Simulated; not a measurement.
# F8Ba2Ir2, r2SCAN with spin-orbit coupling: a self-consistent calculation at fixed positions

Program: an electronic-structure code (development build), plane waves with its own PAW datasets. The cell is a known structure type with other elements put in, then strained and with its atoms displaced. It was generated, and needn't be a real material.

## Input

Lengths are in Å, energies in eV and positions fractional. Keys for the starting density, mixing and convergence are left out.

```yaml
crystal:
  lattice:
    - [4.638447, -0.035883, -0.027528]
    - [2.375229, -7.322259, 8.3e-05]
    - [0.034139, 0.011003, -5.728149]
  atoms:
    - { symbol: F, position: [0.960281, 0.139045, 0.958543] }
    - { symbol: F, position: [0.062585, 0.876547, 0.486157] }
    - { symbol: F, position: [0.513791, 0.048795, 0.645553] }
    - { symbol: F, position: [0.503736, 0.9922, 0.141757] }
    - { symbol: F, position: [0.345564, 0.40385, 0.721572] }
    - { symbol: F, position: [0.700349, 0.609645, 0.273326] }
    - { symbol: F, position: [0.3202, 0.334056, 0.229966] }
    - { symbol: F, position: [0.66461, 0.658475, 0.747883] }
    - { symbol: Ba, position: [0.147551, 0.713839, 0.993331] }
    - { symbol: Ba, position: [0.891172, 0.283182, 0.477589] }
    - { symbol: Ir, position: [0.461044, 0.191013, 0.005225] }
    - { symbol: Ir, position: [0.609362, 0.801795, 0.475564] }
kpoints:
  mp_grid: { grid: [4, 3, 3], shift: [0.0, 0.0, 0.0] }
magnetization:
  noncollinear: true
  spin_orbit: true
scf:
  occupations: { method: fermi_dirac }
hamiltonian:
  pseudopotentials: { kind: paw_fr }
  xc: r2scan
basis:
  ecutwfc: 500
```

## Result

- Free energy: -42228.1247 eV per cell, -3519.0104 eV per atom (its zero depends on the PAW datasets)
- Energy extrapolated to zero smearing: -42228.0683 eV per cell
- Valence electrons: 110
- k-points at the start of the run: 19
- Spin: spinor wavefunctions, with every site's spin moment under 0.01 μB

Electrons near each atom are the smooth valence density's integral over a sphere (radii in Å: F 0.96, Ba 1.40, Ir 1.40). The spheres may overlap, only waves up to 11 Å⁻¹ are summed, and the values aren't ionic charges.

| Atom | Electrons |
|---|---|
| F 1 | 6.68 |
| F 2 | 6.67 |
| F 3 | 6.74 |
| F 4 | 7.00 |
| F 5 | 6.71 |
| F 6 | 6.87 |
| F 7 | 7.02 |
| F 8 | 6.81 |
| Ba 9 | 7.27 |
| Ba 10 | 7.29 |
| Ir 11 | 17.36 |
| Ir 12 | 16.37 |

Long-wave Fourier components of the smooth valence density, as its integral over the cell times exp(-iG·r), in electrons:

| h k l | d, Å | Re | Im |
|---|---|---|---|
| 0 1 0 | 7.304 | 11.5 | -1.72 |
| 0 0 1 | 5.728 | -1.43 | -1.95 |
| 0 1 -1 | 4.516 | 0.70 | -21.1 |
| 0 1 1 | 4.498 | 2.17 | -22.6 |
| 1 1 0 | 4.440 | -21.8 | 3.92 |
| 1 0 0 | 4.401 | -26.6 | 4.42 |
| 0 2 0 | 3.652 | -18.6 | -4.23 |
| 1 1 1 | 3.527 | -0.71 | 21.0 |
| 1 0 1 | 3.511 | -1.64 | -13.0 |
| 1 1 -1 | 3.492 | 5.78 | 10.3 |
| 1 0 -1 | 3.469 | -3.23 | -13.2 |
| 1 2 0 | 3.384 | 13.5 | 1.15 |
| 1 -1 0 | 3.333 | 10.8 | -1.48 |
| 0 2 -1 | 3.085 | -5.89 | -26.4 |

A later search on this cell and these settings reached a state 8.7 meV per atom lower, so the state above isn't the ground state.
